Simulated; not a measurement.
# Au2Br6Cs2, r2SCAN: a self-consistent calculation at fixed positions

Program: an electronic-structure code (development build), plane waves with its own PAW datasets. The cell matches entry 2206091 of the Crystallography Open Database, at 1.049 times its volume per atom.

## Input

Lengths are in Å, energies in eV and positions fractional. Keys for the starting density, mixing and convergence are left out.

```yaml
crystal:
  lattice:
    - [0.0, 7.883204, 0.0]
    - [7.883204, 0.0, 0.0]
    - [3.941602, 3.941602, -5.744309]
  atoms:
    - { symbol: Au, position: [0.0, 0.0, 0.0] }
    - { symbol: Au, position: [0.5, 0.5, 0.0] }
    - { symbol: Br, position: [0.222, 0.222, 0.0] }
    - { symbol: Br, position: [0.222, 0.778, 0.0] }
    - { symbol: Br, position: [0.778, 0.778, 0.0] }
    - { symbol: Br, position: [0.778, 0.222, 0.0] }
    - { symbol: Br, position: [0.7122, 0.7122, 0.5756] }
    - { symbol: Br, position: [0.2878, 0.2878, 0.4244] }
    - { symbol: Cs, position: [0.75, 0.25, 0.5] }
    - { symbol: Cs, position: [0.25, 0.75, 0.5] }
kpoints:
  mp_grid: { grid: [3, 3, 3], shift: [0.0, 0.0, 0.0] }
magnetization:
  spin_polarized: false
scf:
  occupations: { method: fermi_dirac }
  lower_state_search: "off"
hamiltonian:
  pseudopotentials: { kind: paw }
  xc: r2scan
basis:
  ecutwfc: 500
```

## Result

- Free energy: -54466.4479 eV per cell, -5446.6448 eV per atom (its zero depends on the PAW datasets)
- Energy extrapolated to zero smearing: -54466.4466 eV per cell
- Valence electrons: 98
- k-points at the start of the run: 6
- Spin: not polarised

Electrons near each atom are the smooth valence density's integral over a sphere (radii in Å: Au 1.40, Br 1.40, Cs 1.40). The spheres may overlap, only waves up to 11 Å⁻¹ are summed, and the values aren't ionic charges.

| Atom | Electrons |
|---|---|
| Au 1 | 17.88 |
| Au 2 | 17.81 |
| Br 3 | 6.09 |
| Br 4 | 6.09 |
| Br 5 | 6.09 |
| Br 6 | 6.09 |
| Br 7 | 6.14 |
| Br 8 | 6.14 |
| Cs 9 | 6.67 |
| Cs 10 | 6.67 |

Long-wave Fourier components of the smooth valence density, as its integral over the cell times exp(-iG·r), in electrons:

| h k l | d, Å | Re | Im |
|---|---|---|---|
| 0 1 0 | 6.500 | 1.25 | 0.00 |
| 0 1 1 | 6.500 | 1.25 | 0.00 |
| 1 0 0 | 6.500 | 1.25 | 0.00 |
| 1 0 1 | 6.500 | 1.25 | 0.00 |
| 0 0 1 | 5.744 | 32.3 | 0.00 |
| 1 1 1 | 5.574 | 31.6 | 0.00 |
| 1 -1 0 | 5.574 | 31.6 | 0.00 |
| 1 1 0 | 4.000 | 30.5 | 0.00 |
| 1 1 2 | 4.000 | 30.5 | 0.00 |
| 1 -1 1 | 4.000 | 30.5 | 0.00 |
| 1 -1 -1 | 4.000 | 30.5 | 0.00 |
| 0 2 1 | 3.942 | 29.9 | 0.00 |
| 2 0 1 | 3.942 | 29.9 | 0.00 |
| 0 1 2 | 3.445 | 7.12 | 0.00 |

This state isn't known to be the ground state.
